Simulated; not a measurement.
# Sb4Sn2Bi4, PBE: a self-consistent calculation at fixed positions

Program: an electronic-structure code (development build), plane waves with its own PAW datasets. The cell is a known structure type with other elements put in, at an estimated volume. It was generated, and needn't be a real material.

## Input

Lengths are in Å, energies in eV and positions fractional. Keys for the starting density, mixing and convergence are left out.

```yaml
crystal:
  lattice:
    - [0.0, 0.0, 6.824195]
    - [7.192739, -3.794873, 3.412098]
    - [7.192739, 3.794873, -3.412098]
  atoms:
    - { symbol: Sb, position: [0.34, 0.0129, 0.6929] }
    - { symbol: Sb, position: [0.66, 0.9871, 0.3071] }
    - { symbol: Sb, position: [0.16, 0.6929, 0.0129] }
    - { symbol: Sb, position: [0.84, 0.3071, 0.9871] }
    - { symbol: Sn, position: [0.25, 0.5, 0.5] }
    - { symbol: Sn, position: [0.75, 0.5, 0.5] }
    - { symbol: Bi, position: [0.3252, 0.773, 0.4234] }
    - { symbol: Bi, position: [0.6748, 0.227, 0.5766] }
    - { symbol: Bi, position: [0.1748, 0.4234, 0.773] }
    - { symbol: Bi, position: [0.8252, 0.5766, 0.227] }
kpoints:
  mp_grid: { grid: [4, 3, 3], shift: [0.5, 0.0, 0.0] }
magnetization:
  spin_polarized: false
scf:
  occupations: { method: fermi_dirac }
  lower_state_search: "off"
hamiltonian:
  pseudopotentials: { kind: paw }
  xc: pbe
basis:
  ecutwfc: 420
```

## Result

- Free energy: -87561.3839 eV per cell, -8756.1384 eV per atom (its zero depends on the PAW datasets)
- Energy extrapolated to zero smearing: -87561.2168 eV per cell
- Valence electrons: 148
- k-points at the start of the run: 12
- Spin: not polarised

Electrons near each atom are the smooth valence density's integral over a sphere (radii in Å: Sb 1.40, Sn 1.40, Bi 1.40). The spheres may overlap, only waves up to 11 Å⁻¹ are summed, and the values aren't ionic charges.

| Atom | Electrons |
|---|---|
| Sb 1 | 12.79 |
| Sb 2 | 12.79 |
| Sb 3 | 12.79 |
| Sb 4 | 12.79 |
| Sn 5 | 12.75 |
| Sn 6 | 12.75 |
| Bi 7 | 12.97 |
| Bi 8 | 12.97 |
| Bi 9 | 12.97 |
| Bi 10 | 12.97 |

Long-wave Fourier components of the smooth valence density, as its integral over the cell times exp(-iG·r), in electrons:

| h k l | d, Å | Re | Im |
|---|---|---|---|
| 0 1 1 | 7.193 | 27.6 | 0.00 |
| 0 0 1 | 6.713 | -26.6 | 0.00 |
| 0 1 0 | 6.713 | -26.6 | 0.00 |
| 1 0 -2 | 4.146 | 0.71 | 0.00 |
| 1 2 0 | 4.146 | -0.71 | 0.00 |
| 1 -1 -1 | 4.146 | -0.72 | 0.00 |
| 1 1 1 | 4.146 | 0.72 | 0.00 |
| 0 1 2 | 4.054 | -36.6 | 0.00 |
| 0 2 1 | 4.054 | -36.6 | 0.00 |
| 0 1 -1 | 3.795 | -21.1 | 0.00 |
| 0 2 2 | 3.596 | -44.5 | 0.00 |
| 2 1 -1 | 3.412 | 56.5 | 0.00 |
| 0 0 2 | 3.356 | 15.5 | 0.00 |
| 0 2 0 | 3.356 | 15.5 | 0.00 |

This state isn't known to be the ground state.
